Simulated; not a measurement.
# PdCs2I6, r2SCAN: a self-consistent calculation at fixed positions

Program: an electronic-structure code (development build), plane waves with its own PAW datasets. The cell matches entry 4300058 of the Crystallography Open Database, at 1.035 times its volume per atom.

## Input

Lengths are in Å, energies in eV and positions fractional. Keys for the starting density, mixing and convergence are left out.

```yaml
crystal:
  lattice:
    - [-4.544739, 4.544739, 4.672681]
    - [4.544739, -4.544739, 4.672681]
    - [4.544739, 4.544739, -4.672681]
  atoms:
    - { symbol: Pd, position: [0.0, 0.0, 0.0] }
    - { symbol: Cs, position: [0.75, 0.25, 0.5] }
    - { symbol: Cs, position: [0.25, 0.75, 0.5] }
    - { symbol: I, position: [0.79379, 0.79379, 0.58758] }
    - { symbol: I, position: [0.79379, 0.20621, 0.0] }
    - { symbol: I, position: [0.20621, 0.20621, 0.41242] }
    - { symbol: I, position: [0.20621, 0.79379, 0.0] }
    - { symbol: I, position: [0.65006, 0.65006, 0.0] }
    - { symbol: I, position: [0.34994, 0.34994, 0.0] }
kpoints:
  mp_grid: { grid: [3, 3, 3], shift: [0.0, 0.0, 0.0] }
magnetization:
  spin_polarized: false
scf:
  occupations: { method: methfessel_paxton, width: 0.1071 }
  lower_state_search: "off"
hamiltonian:
  pseudopotentials: { kind: paw }
  xc: r2scan
basis:
  ecutwfc: 500
```

## Result

- Free energy: -63534.0463 eV per cell, -7059.3385 eV per atom (its zero depends on the PAW datasets)
- Energy extrapolated to zero smearing: -63534.0463 eV per cell
- Valence electrons: 138
- k-points at the start of the run: 6
- Spin: not polarised

Electrons near each atom are the smooth valence density's integral over a sphere (radii in Å: Pd 1.40, Cs 1.40, I 1.40). The spheres may overlap, only waves up to 11 Å⁻¹ are summed, and the values aren't ionic charges.

| Atom | Electrons |
|---|---|
| Pd 1 | 17.24 |
| Cs 2 | 6.68 |
| Cs 3 | 6.68 |
| I 4 | 15.10 |
| I 5 | 15.10 |
| I 6 | 15.10 |
| I 7 | 15.10 |
| I 8 | 14.99 |
| I 9 | 14.99 |

Long-wave Fourier components of the smooth valence density, as its integral over the cell times exp(-iG·r), in electrons:

| h k l | d, Å | Re | Im |
|---|---|---|---|
| 0 1 0 | 6.516 | 15.0 | 0.00 |
| 0 1 -1 | 6.516 | 15.0 | 0.00 |
| 1 0 0 | 6.516 | 15.0 | 0.00 |
| 1 0 -1 | 6.516 | 15.0 | 0.00 |
| 0 0 1 | 6.427 | 36.9 | 0.00 |
| 1 -1 0 | 6.427 | 36.9 | 0.00 |
| 1 1 -1 | 4.673 | 49.2 | 0.00 |
| 1 -1 1 | 4.545 | 6.12 | 0.00 |
| 1 -1 -1 | 4.545 | 6.12 | 0.00 |
| 0 2 -1 | 3.779 | 18.2 | 0.00 |
| 1 1 0 | 3.779 | 18.2 | 0.00 |
| 1 1 -2 | 3.779 | 18.2 | 0.00 |
| 2 0 -1 | 3.779 | 18.2 | 0.00 |
| 0 1 1 | 3.728 | -11.6 | 0.00 |

This state isn't known to be the ground state.
